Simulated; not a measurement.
# Tl2In2Se4, a composed functional: a self-consistent calculation at fixed positions

Program: an electronic-structure code (development build), plane waves with its own PAW datasets. The cell is a known structure type with other elements put in, then strained and with its atoms displaced. It was generated, and needn't be a real material.

## Input

Lengths are in Å, energies in eV and positions fractional. Keys for the starting density, mixing and convergence are left out.

```yaml
crystal:
  lattice:
    - [-0.033259, -0.01347, 6.301999]
    - [3.98292, -3.992468, 3.138582]
    - [4.010266, 3.986555, -3.18032]
  atoms:
    - { symbol: Tl, position: [0.263844, 0.013603, 8.1e-05] }
    - { symbol: Tl, position: [0.72066, 0.042, 0.992421] }
    - { symbol: In, position: [0.718985, 0.512716, 0.492525] }
    - { symbol: In, position: [0.24436, 0.501959, 0.494288] }
    - { symbol: Se, position: [0.676448, 0.488781, 0.793714] }
    - { symbol: Se, position: [0.170753, 0.20144, 0.486789] }
    - { symbol: Se, position: [0.35414, 0.490639, 0.19637] }
    - { symbol: Se, position: [0.836269, 0.835467, 0.487155] }
kpoints:
  mp_grid: { grid: [4, 3, 3], shift: [0.5, 0.0, 0.5] }
magnetization:
  spin_polarized: false
scf:
  occupations: { method: fermi_dirac }
  lower_state_search: "off"
hamiltonian:
  pseudopotentials: { kind: paw }
  xc:
    exchange: { pbe: { weight: 1.0, kappa: 0.626, mu: 0.1331 } }
    correlation: lyp
basis:
  ecutwfc: 420
```

## Result

- Free energy: -55280.3985 eV per cell, -6910.0498 eV per atom (its zero depends on the PAW datasets)
- Energy extrapolated to zero smearing: -55280.3978 eV per cell
- Valence electrons: 116
- k-points at the start of the run: 18
- Spin: not polarised

Electrons near each atom are the smooth valence density's integral over a sphere (radii in Å: Tl 1.40, In 1.40, Se 1.40). The spheres may overlap, only waves up to 11 Å⁻¹ are summed, and the values aren't ionic charges.

| Atom | Electrons |
|---|---|
| Tl 1 | 11.18 |
| Tl 2 | 11.20 |
| In 3 | 12.23 |
| In 4 | 12.19 |
| Se 5 | 15.47 |
| Se 6 | 15.36 |
| Se 7 | 15.47 |
| Se 8 | 15.16 |

Long-wave Fourier components of the smooth valence density, as the integral over the cell of the density times exp(-iG·r), in electrons:

| h k l | d, Å | Re | Im |
|---|---|---|---|
| 0 1 0 | 5.646 | -17.6 | -5.81 |
| 0 0 1 | 5.638 | -20.2 | -2.44 |
| 1 0 -1 | 4.974 | 3.44 | -0.80 |
| 1 1 -1 | 4.952 | -3.14 | -2.40 |
| 1 0 0 | 4.932 | -5.13 | 0.79 |
| 1 1 0 | 4.924 | -1.34 | 1.96 |
| 0 1 1 | 3.996 | 17.9 | -3.03 |
| 0 1 -1 | 3.983 | 17.5 | -3.24 |
| 2 1 -1 | 3.151 | 14.4 | -9.73 |
| 1 0 -2 | 3.121 | 29.0 | -5.39 |
| 1 -1 -1 | 3.119 | -41.2 | 1.78 |
| 1 1 -2 | 3.113 | -32.7 | 5.86 |
| 1 -1 0 | 3.105 | 32.4 | -0.23 |
| 1 2 -1 | 3.103 | 36.0 | -7.47 |

This state isn't known to be the ground state.
